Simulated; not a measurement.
# TlHgN3O6, PBE: a self-consistent calculation at fixed positions

Program: an electronic-structure code (development build), plane waves with its own PAW datasets. The cell is strained, with displaced atoms. It was generated, and needn't be a real material.

## Input

Lengths are in Å, energies in eV and positions fractional. Keys for the starting density, mixing and convergence are left out.

```yaml
crystal:
  lattice:
    - [5.297623, -0.009355, 0.025783]
    - [-0.009355, 5.242875, 0.007276]
    - [0.025783, 0.007276, 5.304128]
  atoms:
    - { symbol: Tl, position: [0.977415, 0.995533, 0.994799] }
    - { symbol: Hg, position: [0.518429, 0.457962, 0.50647] }
    - { symbol: "N", position: [0.993276, 0.493731, 0.485694] }
    - { symbol: "N", position: [0.462093, 0.996508, 0.493125] }
    - { symbol: "N", position: [0.484379, 0.498903, 0.996935] }
    - { symbol: O, position: [0.016136, 0.2317, 0.477727] }
    - { symbol: O, position: [0.023297, 0.746882, 0.483835] }
    - { symbol: O, position: [0.500941, 0.022935, 0.249722] }
    - { symbol: O, position: [0.505242, 0.99308, 0.758491] }
    - { symbol: O, position: [0.244641, 0.50041, 0.01374] }
    - { symbol: O, position: [0.751787, 0.526096, 0.992831] }
kpoints:
  mp_grid: { grid: [4, 4, 4], shift: [0.0, 0.0, 0.5] }
magnetization:
  spin_polarized: false
scf:
  occupations: { method: fermi_dirac }
  lower_state_search: "off"
hamiltonian:
  pseudopotentials: { kind: paw }
  xc: pbe
basis:
  ecutwfc: 420
```

## Result

- Free energy: -29790.9758 eV per cell, -2708.2705 eV per atom (its zero depends on the PAW datasets)
- Energy extrapolated to zero smearing: -29790.8035 eV per cell
- Valence electrons: 84
- k-points at the start of the run: 32
- Spin: not polarised

Electrons near each atom are the smooth valence density's integral over a sphere (radii in Å: Tl 1.40, Hg 1.40, N 1.02, O 0.95). The spheres may overlap, only waves up to 11 Å⁻¹ are summed, and the values aren't ionic charges.

| Atom | Electrons |
|---|---|
| Tl 1 | 11.12 |
| Hg 2 | 18.56 |
| N 3 | 5.30 |
| N 4 | 5.28 |
| N 5 | 5.39 |
| O 6 | 5.60 |
| O 7 | 5.66 |
| O 8 | 5.73 |
| O 9 | 5.55 |
| O 10 | 5.78 |
| O 11 | 5.54 |

Long-wave Fourier components of the smooth valence density, as its integral over the cell times exp(-iG·r), in electrons:

| h k l | d, Å | Re | Im |
|---|---|---|---|
| 0 0 1 | 5.304 | -10.5 | -0.92 |
| 1 0 0 | 5.297 | -10.6 | 1.07 |
| 0 1 0 | 5.243 | -9.67 | -3.83 |
| 1 0 1 | 3.767 | 8.57 | -0.62 |
| 0 1 1 | 3.734 | 8.10 | 4.74 |
| 1 -1 0 | 3.733 | 9.50 | -5.38 |
| 1 0 -1 | 3.730 | 10.6 | 2.92 |
| 0 1 -1 | 3.724 | 10.0 | 4.76 |
| 1 1 0 | 3.720 | 9.25 | 3.23 |
| 1 -1 1 | 3.060 | 4.43 | 7.79 |
| 1 1 1 | 3.058 | 2.72 | 2.05 |
| 1 -1 -1 | 3.046 | 4.57 | 5.48 |
| 1 1 -1 | 3.033 | 0.87 | -0.09 |
| 0 0 2 | 2.652 | 32.7 | 2.26 |

This state isn't known to be the ground state.
